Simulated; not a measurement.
# Ge2Zn2S8Li4, PBE: a self-consistent calculation at fixed positions

Program: an electronic-structure code (development build), plane waves with its own PAW datasets. The cell is a slab in vacuum. It was generated, and needn't be a real material.

## Input

Lengths are in Å, energies in eV and positions fractional. Keys for the starting density, mixing and convergence are left out.

```yaml
crystal:
  lattice:
    - [9.365973, 0.0, 0.0]
    - [-0.178482, -8.014235, 0.0]
    - [0.0, 0.0, 17.426039]
  atoms:
    - { symbol: Ge, position: [0.09485, 0.019512, 0.244141] }
    - { symbol: Ge, position: [0.689244, 0.51025, 0.208415] }
    - { symbol: Zn, position: [0.948841, 0.778925, 0.079661] }
    - { symbol: Zn, position: [0.382216, 0.273153, 0.116765] }
    - { symbol: S, position: [0.782525, 0.970787, 0.048357] }
    - { symbol: S, position: [0.357708, 0.512181, 0.029281] }
    - { symbol: S, position: [0.107571, 0.766344, 0.16204] }
    - { symbol: S, position: [0.522146, 0.221984, 0.183111] }
    - { symbol: S, position: [0.406558, 0.982773, 0.006817] }
    - { symbol: S, position: [0.781476, 0.536216, 0.083187] }
    - { symbol: S, position: [0.141926, 0.227446, 0.154614] }
    - { symbol: S, position: [0.519606, 0.715564, 0.213356] }
    - { symbol: Li, position: [0.964271, 0.32883, 0.051641] }
    - { symbol: Li, position: [0.365153, 0.759877, 0.096885] }
    - { symbol: Li, position: [0.678854, 0.983821, 0.186259] }
    - { symbol: Li, position: [0.107213, 0.475533, 0.233964] }
kpoints:
  mp_grid: { grid: [2, 3, 1], shift: [0.0, 0.0, 0.0] }
magnetization:
  spin_polarized: false
scf:
  occupations: { method: fermi_dirac }
  lower_state_search: "off"
hamiltonian:
  pseudopotentials: { kind: paw }
  xc: pbe
basis:
  ecutwfc: 420
```

## Result

- Free energy: -23263.9710 eV per cell, -1453.9982 eV per atom (its zero depends on the PAW datasets)
- Energy extrapolated to zero smearing: -23263.6811 eV per cell
- Valence electrons: 112
- k-points at the start of the run: 4
- Spin: not polarised

Electrons near each atom are the smooth valence density's integral over a sphere (radii in Å: Ge 1.40, Zn 1.40, S 1.32, Li 1.40). The spheres may overlap, only waves up to 11 Å⁻¹ are summed, and the values aren't ionic charges.

| Atom | Electrons |
|---|---|
| Ge 1 | 12.57 |
| Ge 2 | 12.68 |
| Zn 3 | 11.49 |
| Zn 4 | 11.92 |
| S 5 | 5.08 |
| S 6 | 5.04 |
| S 7 | 5.42 |
| S 8 | 5.70 |
| S 9 | 4.88 |
| S 10 | 5.21 |
| S 11 | 5.35 |
| S 12 | 5.20 |
| Li 13 | 2.39 |
| Li 14 | 2.82 |
| Li 15 | 2.53 |
| Li 16 | 2.40 |

Long-wave Fourier components of the smooth valence density, as the integral over the cell of the density times exp(-iG·r), in electrons:

| h k l | d, Å | Re | Im |
|---|---|---|---|
| 0 0 1 | 17.426 | 62.4 | -75.6 |
| 1 0 0 | 9.364 | 0.49 | -2.67 |
| 0 0 2 | 8.713 | -13.8 | -62.0 |
| 1 0 1 | 8.248 | -3.26 | -3.67 |
| 1 0 -1 | 8.248 | -1.27 | 1.39 |
| 0 1 0 | 8.014 | 0.49 | 2.73 |
| 0 1 1 | 7.281 | -1.93 | 4.63 |
| 0 1 -1 | 7.281 | -0.38 | 2.26 |
| 1 0 2 | 6.379 | -1.69 | 0.38 |
| 1 0 -2 | 6.379 | -2.80 | -0.96 |
| 1 -1 0 | 6.157 | 26.2 | -25.9 |
| 1 1 0 | 6.023 | 1.66 | -0.43 |
| 0 1 2 | 5.899 | 0.70 | 11.4 |
| 0 1 -2 | 5.899 | 1.24 | -0.63 |

This state isn't known to be the ground state.
